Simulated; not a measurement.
# Ga6Nd2, PBE: a self-consistent calculation at fixed positions

Program: an electronic-structure code (development build), plane waves with its own PAW datasets. The cell matches entry 1522433 of the Crystallography Open Database, at 1.045 times its volume per atom.

## Input

Lengths are in Å, energies in eV and positions fractional. Keys for the starting density, mixing and convergence are left out.

```yaml
crystal:
  lattice:
    - [4.74523863, 4.74523863, 0.0]
    - [0.0, 4.74523863, 4.74523863]
    - [4.74523863, 0.0, 4.74523863]
  atoms:
    - { symbol: Ga, position: [0.0, 0.5, 0.0] }
    - { symbol: Ga, position: [0.5, 0.0, 0.5] }
    - { symbol: Ga, position: [0.0, 0.0, 0.5] }
    - { symbol: Ga, position: [0.5, 0.5, 0.0] }
    - { symbol: Ga, position: [0.0, 0.5, 0.5] }
    - { symbol: Ga, position: [0.5, 0.0, 0.0] }
    - { symbol: Nd, position: [0.0, 0.0, 0.0], spin: 3.0 }
    - { symbol: Nd, position: [0.5, 0.5, 0.5], spin: -3.0 }
kpoints:
  mp_grid: { grid: [4, 4, 4], shift: [0.0, 0.0, 0.0] }
magnetization:
  spin_polarized: true
scf:
  occupations: { method: cold, width: 0.0586 }
hamiltonian:
  pseudopotentials: { kind: paw }
  xc: pbe
basis:
  ecutwfc: 420
```

## Result

- Free energy: -37362.4405 eV per cell, -4670.3051 eV per atom (its zero depends on the PAW datasets)
- Energy extrapolated to zero smearing: -37362.4393 eV per cell
- Valence electrons: 106
- k-points at the start of the run: 36 (the crystal's symmetry wasn't imposed)
- Spin: collinear
- Total spin moment of the cell: about 0.0 μB

Electrons near each atom are the smooth valence density's integral over a sphere (radii in Å: Ga 1.40, Nd 1.40). The spheres may overlap, only waves up to 11 Å⁻¹ are summed, and the values aren't ionic charges. The spin moments are the program's own, from other spheres that don't overlap.

| Atom | Electrons | Spin moment, μB |
|---|---|---|
| Ga 1 | 11.71 | 0.00 |
| Ga 2 | 11.71 | 0.00 |
| Ga 3 | 11.71 | 0.00 |
| Ga 4 | 11.71 | 0.00 |
| Ga 5 | 11.71 | -0.01 |
| Ga 6 | 11.71 | 0.01 |
| Nd 7 | 11.48 | 3.47 |
| Nd 8 | 11.48 | -3.47 |

Long-wave Fourier components of the smooth valence density, as its integral over the cell times exp(-iG·r), in electrons:

| h k l | d, Å | Re | Im |
|---|---|---|---|
| 1 1 0 | 4.745 | -2.07 | 0.00 |
| 0 1 1 | 4.745 | -2.06 | 0.00 |
| 1 0 1 | 4.745 | -2.07 | 0.00 |
| 1 2 1 | 3.355 | -4.36 | 0.00 |
| 0 1 -1 | 3.355 | -4.38 | 0.00 |
| 1 -1 0 | 3.355 | -4.36 | 0.00 |
| 2 1 1 | 3.355 | -4.35 | 0.00 |
| 1 0 -1 | 3.355 | -4.36 | 0.00 |
| 1 1 2 | 3.355 | -4.36 | 0.00 |
| 0 2 0 | 2.740 | 63.0 | 0.00 |
| 0 0 2 | 2.740 | 63.0 | 0.00 |
| 2 0 0 | 2.740 | 63.0 | 0.00 |
| 2 2 2 | 2.740 | 63.0 | 0.00 |
| 2 2 0 | 2.373 | 56.3 | 0.00 |

This state isn't known to be the ground state. An open f shell has many self-consistent states, and a run often ends in a higher one.
